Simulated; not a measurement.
# ErS3, a composed functional: a self-consistent calculation at fixed positions

Program: an electronic-structure code (development build), plane waves with its own PAW datasets. The system is an isolated atom, molecule or cluster in a periodic box.

## Input

Lengths are in Å, energies in eV and positions fractional. Keys for the starting density, mixing and convergence are left out.

```yaml
crystal:
  lattice:
    - [15.688565, 0.0, 0.0]
    - [0.0, 15.688565, 0.0]
    - [0.0, 0.0, 15.688565]
  atoms:
    - { symbol: Er, position: [0.5, 0.5, 0.5] }
    - { symbol: S, position: [0.665680908, 0.493741402, 0.493741402] }
    - { symbol: S, position: [0.334319092, 0.506258598, 0.506258598] }
    - { symbol: S, position: [0.493741402, 0.665680908, 0.506258598] }
kpoints:
  mp_grid: { grid: [1, 1, 1], shift: [0.0, 0.0, 0.0] }
magnetization:
  spin_polarized: false
scf:
  occupations: { method: fermi_dirac }
  lower_state_search: "off"
hamiltonian:
  pseudopotentials: { kind: paw }
  xc: { exchange: { b88: 0.23, pbe: 0.77 }, correlation: lyp }
basis:
  ecutwfc: 420
```

## Result

- Free energy: -14794.3143 eV per cell, -3698.5786 eV per atom (its zero depends on the PAW datasets)
- Energy extrapolated to zero smearing: -14793.9297 eV per cell
- Valence electrons: 40
- k-points at the start of the run: 1
- Spin: not polarised

Electrons near each atom are the smooth valence density's integral over a sphere (radii in Å: Er 1.40, S 1.32). The spheres may overlap, only waves up to 11 Å⁻¹ are summed, and the values aren't ionic charges.

| Atom | Electrons |
|---|---|
| Er 1 | 19.95 |
| S 2 | 4.97 |
| S 3 | 4.96 |
| S 4 | 4.93 |

Long-wave Fourier components of the smooth valence density, as its integral over the cell times exp(-iG·r), in electrons:

| h k l | d, Å | Re | Im |
|---|---|---|---|
| 0 0 1 | 15.689 | -39.0 | 0.24 |
| 0 1 0 | 15.689 | -36.0 | 5.26 |
| 1 0 0 | 15.689 | -33.0 | -0.22 |
| 0 1 1 | 11.094 | 35.0 | -5.19 |
| 0 1 -1 | 11.094 | 35.4 | -4.95 |
| 1 0 1 | 11.094 | 32.7 | -0.02 |
| 1 0 -1 | 11.094 | 31.9 | 0.44 |
| 1 1 0 | 11.094 | 30.0 | -4.99 |
| 1 -1 0 | 11.094 | 28.8 | 5.18 |
| 1 1 1 | 9.058 | -29.5 | 4.93 |
| 1 1 -1 | 9.058 | -29.2 | 4.68 |
| 1 -1 1 | 9.058 | -28.8 | -4.88 |
| 1 -1 -1 | 9.058 | -27.6 | -5.10 |
| 0 0 2 | 7.844 | 36.2 | -0.42 |

This state isn't known to be the ground state.
